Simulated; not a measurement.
# Cl4Cd2H8C2, a composed functional: a self-consistent calculation at fixed positions

Program: an electronic-structure code (development build), plane waves with its own PAW datasets. The cell is a known structure type with other elements put in, then strained and with its atoms displaced. It was generated, and needn't be a real material.

## Input

Lengths are in Å, energies in eV and positions fractional. Keys for the starting density, mixing and convergence are left out.

```yaml
crystal:
  lattice:
    - [6.057852, -0.027845, 0.083069]
    - [-2.949115, 6.004902, 0.125431]
    - [-0.761391, -2.535425, 8.082411]
  atoms:
    - { symbol: Cl, position: [0.969976, 0.842222, 0.153558] }
    - { symbol: Cl, position: [0.044946, 0.148546, 0.825217] }
    - { symbol: Cl, position: [0.478979, 0.681184, 0.334199] }
    - { symbol: Cl, position: [0.553948, 0.332949, 0.660741] }
    - { symbol: Cd, position: [0.798322, 0.656966, 0.323493] }
    - { symbol: Cd, position: [0.219874, 0.378265, 0.712271] }
    - { symbol: H, position: [0.927674, 0.715973, 0.464681] }
    - { symbol: H, position: [0.034923, 0.259781, 0.53393] }
    - { symbol: C, position: [0.690527, 0.32276, 0.204391] }
    - { symbol: C, position: [0.335446, 0.710882, 0.817461] }
    - { symbol: H, position: [0.547006, 0.259388, 0.055909] }
    - { symbol: H, position: [0.445565, 0.754215, 0.933746] }
    - { symbol: H, position: [0.577916, 0.219087, 0.274884] }
    - { symbol: H, position: [0.423501, 0.807796, 0.742388] }
    - { symbol: H, position: [0.841386, 0.266846, 0.166521] }
    - { symbol: H, position: [0.159296, 0.697523, 0.833533] }
kpoints:
  mp_grid: { grid: [4, 3, 3], shift: [0.0, 0.5, 0.0] }
magnetization:
  spin_polarized: false
scf:
  occupations: { method: gaussian, width: 0.1086 }
  lower_state_search: "off"
hamiltonian:
  pseudopotentials: { kind: paw }
  xc: { exchange: r2scan, correlation: pbe }
basis:
  ecutwfc: 500
```

## Result

- Free energy: -21492.3127 eV per cell, -1343.2695 eV per atom (its zero depends on the PAW datasets)
- Energy extrapolated to zero smearing: -21492.3078 eV per cell
- Valence electrons: 84
- k-points at the start of the run: 19
- Spin: not polarised

Electrons near each atom are the smooth valence density's integral over a sphere (radii in Å: Cl 1.28, Cd 1.40, H 0.66, C 1.06). The spheres may overlap, only waves up to 11 Å⁻¹ are summed, and the values aren't ionic charges.

| Atom | Electrons |
|---|---|
| Cl 1 | 6.38 |
| Cl 2 | 6.66 |
| Cl 3 | 6.51 |
| Cl 4 | 6.29 |
| Cd 5 | 20.00 |
| Cd 6 | 19.82 |
| H 7 | 0.99 |
| H 8 | 0.60 |
| C 9 | 4.12 |
| C 10 | 4.57 |
| H 11 | 0.62 |
| H 12 | 0.91 |
| H 13 | 0.91 |
| H 14 | 0.97 |
| H 15 | 0.77 |
| H 16 | 0.92 |

Long-wave Fourier components of the smooth valence density, as its integral over the cell times exp(-iG·r), in electrons:

| h k l | d, Å | Re | Im |
|---|---|---|---|
| 0 0 1 | 8.159 | -9.61 | 1.63 |
| 0 1 0 | 5.766 | -23.6 | 3.04 |
| 0 1 -1 | 5.464 | -19.6 | 0.47 |
| 1 -1 0 | 5.378 | 23.8 | 0.18 |
| 1 0 0 | 5.325 | 4.87 | 0.56 |
| 1 0 -1 | 4.913 | -33.4 | -3.15 |
| 1 -1 1 | 4.619 | -34.9 | 1.65 |
| 1 -1 -1 | 4.371 | 20.6 | 2.84 |
| 0 1 1 | 4.200 | 40.2 | -4.76 |
| 1 0 1 | 4.112 | 39.7 | -5.46 |
| 0 0 2 | 4.080 | -37.0 | 5.43 |
| 0 1 -2 | 3.864 | 37.3 | 3.92 |
| 1 0 -2 | 3.589 | 7.92 | 3.26 |
| 1 -1 2 | 3.348 | -11.4 | -0.96 |

This state isn't known to be the ground state.
